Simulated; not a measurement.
# GeS4SrLi2, PBE: a self-consistent calculation at fixed positions

Program: an electronic-structure code (development build), plane waves with its own PAW datasets. The cell is a slab in vacuum. It was generated, and needn't be a real material.

## Input

Lengths are in Å, energies in eV and positions fractional. Keys for the starting density, mixing and convergence are left out.

```yaml
crystal:
  lattice:
    - [6.146026, 0.0, 0.0]
    - [1.382725, -10.187574, 0.0]
    - [0.0, 0.0, 13.247769]
  atoms:
    - { symbol: Ge, position: [0.5735, 0.556348, 0.018055] }
    - { symbol: S, position: [0.697198, 0.220816, 0.162413] }
    - { symbol: S, position: [0.801156, 0.868256, 0.163497] }
    - { symbol: S, position: [0.890211, 0.556169, 0.049681] }
    - { symbol: S, position: [0.422264, 0.538091, 0.178622] }
    - { symbol: Sr, position: [0.167798, 0.296451, 0.134969] }
    - { symbol: Li, position: [0.050435, 0.666229, 0.178041] }
    - { symbol: Li, position: [0.349228, 0.900334, 0.060862] }
kpoints:
  mp_grid: { grid: [3, 2, 1], shift: [0.0, 0.0, 0.0] }
magnetization:
  spin_polarized: false
scf:
  occupations: { method: fermi_dirac }
  lower_state_search: "off"
hamiltonian:
  pseudopotentials: { kind: paw }
  xc: pbe
basis:
  ecutwfc: 420
```

## Result

- Free energy: -11857.8647 eV per cell, -1482.2331 eV per atom (its zero depends on the PAW datasets)
- Energy extrapolated to zero smearing: -11857.7663 eV per cell
- Valence electrons: 54
- k-points at the start of the run: 4
- Spin: not polarised

Electrons near each atom are the smooth valence density's integral over a sphere (radii in Å: Ge 1.40, S 1.32, Sr 1.40, Li 1.40). The spheres may overlap, only waves up to 11 Å⁻¹ are summed, and the values aren't ionic charges.

| Atom | Electrons |
|---|---|
| Ge 1 | 13.11 |
| S 2 | 4.98 |
| S 3 | 4.97 |
| S 4 | 5.54 |
| S 5 | 5.21 |
| Sr 6 | 7.91 |
| Li 7 | 2.74 |
| Li 8 | 2.11 |

Long-wave Fourier components of the smooth valence density, as its integral over the cell times exp(-iG·r), in electrons:

| h k l | d, Å | Re | Im |
|---|---|---|---|
| 0 0 1 | 13.248 | 37.6 | -29.3 |
| 0 1 0 | 10.188 | -20.4 | 2.03 |
| 0 1 1 | 8.076 | -19.7 | 9.02 |
| 0 1 -1 | 8.076 | -15.0 | -2.67 |
| 0 0 2 | 6.624 | 7.59 | -30.8 |
| 1 0 0 | 6.090 | -7.11 | 7.23 |
| 1 1 0 | 5.567 | 2.99 | -3.74 |
| 0 1 2 | 5.553 | -14.4 | 12.8 |
| 0 1 -2 | 5.553 | -8.81 | -1.11 |
| 1 0 1 | 5.534 | -5.44 | 6.01 |
| 1 0 -1 | 5.534 | -8.35 | 6.28 |
| 1 1 1 | 5.133 | 7.34 | -7.72 |
| 1 1 -1 | 5.133 | -2.98 | -8.31 |
| 0 2 0 | 5.094 | 5.69 | -5.99 |

This state isn't known to be the ground state.
